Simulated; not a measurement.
# Cu2As2Se2, PBE: a self-consistent calculation at fixed positions

Program: an electronic-structure code (development build), plane waves with its own PAW datasets. The cell is a known structure type with other elements put in, then strained and with its atoms displaced. It was generated, and needn't be a real material.

## Input

Lengths are in Å, energies in eV and positions fractional. Keys for the starting density, mixing and convergence are left out.

```yaml
crystal:
  lattice:
    - [4.178132, -0.077227, 0.074393]
    - [-0.076568, 4.140206, -0.042626]
    - [0.114353, -0.066087, 6.26547]
  atoms:
    - { symbol: Cu, position: [0.297456, 0.776888, 0.084087] }
    - { symbol: Cu, position: [0.764223, 0.252434, 0.873271] }
    - { symbol: As, position: [0.244974, 0.224194, 0.430512] }
    - { symbol: As, position: [0.754145, 0.754878, 0.579152] }
    - { symbol: Se, position: [0.232079, 0.277103, 0.865212] }
    - { symbol: Se, position: [0.744886, 0.684414, 0.098336] }
kpoints:
  mp_grid: { grid: [4, 4, 3], shift: [0.5, 0.5, 0.5] }
magnetization:
  spin_polarized: false
scf:
  occupations: { method: fermi_dirac }
  lower_state_search: "off"
hamiltonian:
  pseudopotentials: { kind: paw }
  xc: pbe
basis:
  ecutwfc: 420
```

## Result

- Free energy: -33896.1006 eV per cell, -5649.3501 eV per atom (its zero depends on the PAW datasets)
- Energy extrapolated to zero smearing: -33896.0570 eV per cell
- Valence electrons: 100
- k-points at the start of the run: 24
- Spin: not polarised

Electrons near each atom are the smooth valence density's integral over a sphere (radii in Å: Cu 1.40, As 1.40, Se 1.40). The spheres may overlap, only waves up to 11 Å⁻¹ are summed, and the values aren't ionic charges.

| Atom | Electrons |
|---|---|
| Cu 1 | 19.33 |
| Cu 2 | 19.47 |
| As 3 | 13.63 |
| As 4 | 13.65 |
| Se 5 | 15.70 |
| Se 6 | 15.73 |

Long-wave Fourier components of the smooth valence density, as its integral over the cell times exp(-iG·r), in electrons:

| h k l | d, Å | Re | Im |
|---|---|---|---|
| 0 0 1 | 6.261 | 25.0 | 6.89 |
| 1 0 0 | 4.174 | -1.63 | 0.76 |
| 0 1 0 | 4.138 | -2.54 | -0.93 |
| 1 0 1 | 3.531 | -15.5 | 4.69 |
| 0 1 -1 | 3.484 | -29.0 | 4.44 |
| 0 1 1 | 3.421 | 18.8 | 2.79 |
| 1 0 -1 | 3.418 | 9.50 | -4.32 |
| 0 0 2 | 3.131 | 21.5 | 1.70 |
| 1 -1 0 | 2.993 | 11.4 | 0.75 |
| 1 1 0 | 2.886 | -12.4 | -13.2 |
| 1 -1 1 | 2.744 | -28.7 | 1.63 |
| 1 -1 -1 | 2.660 | -19.0 | 2.69 |
| 1 1 1 | 2.632 | 16.2 | -7.59 |
| 1 1 -1 | 2.611 | 27.9 | -9.01 |

This state isn't known to be the ground state.
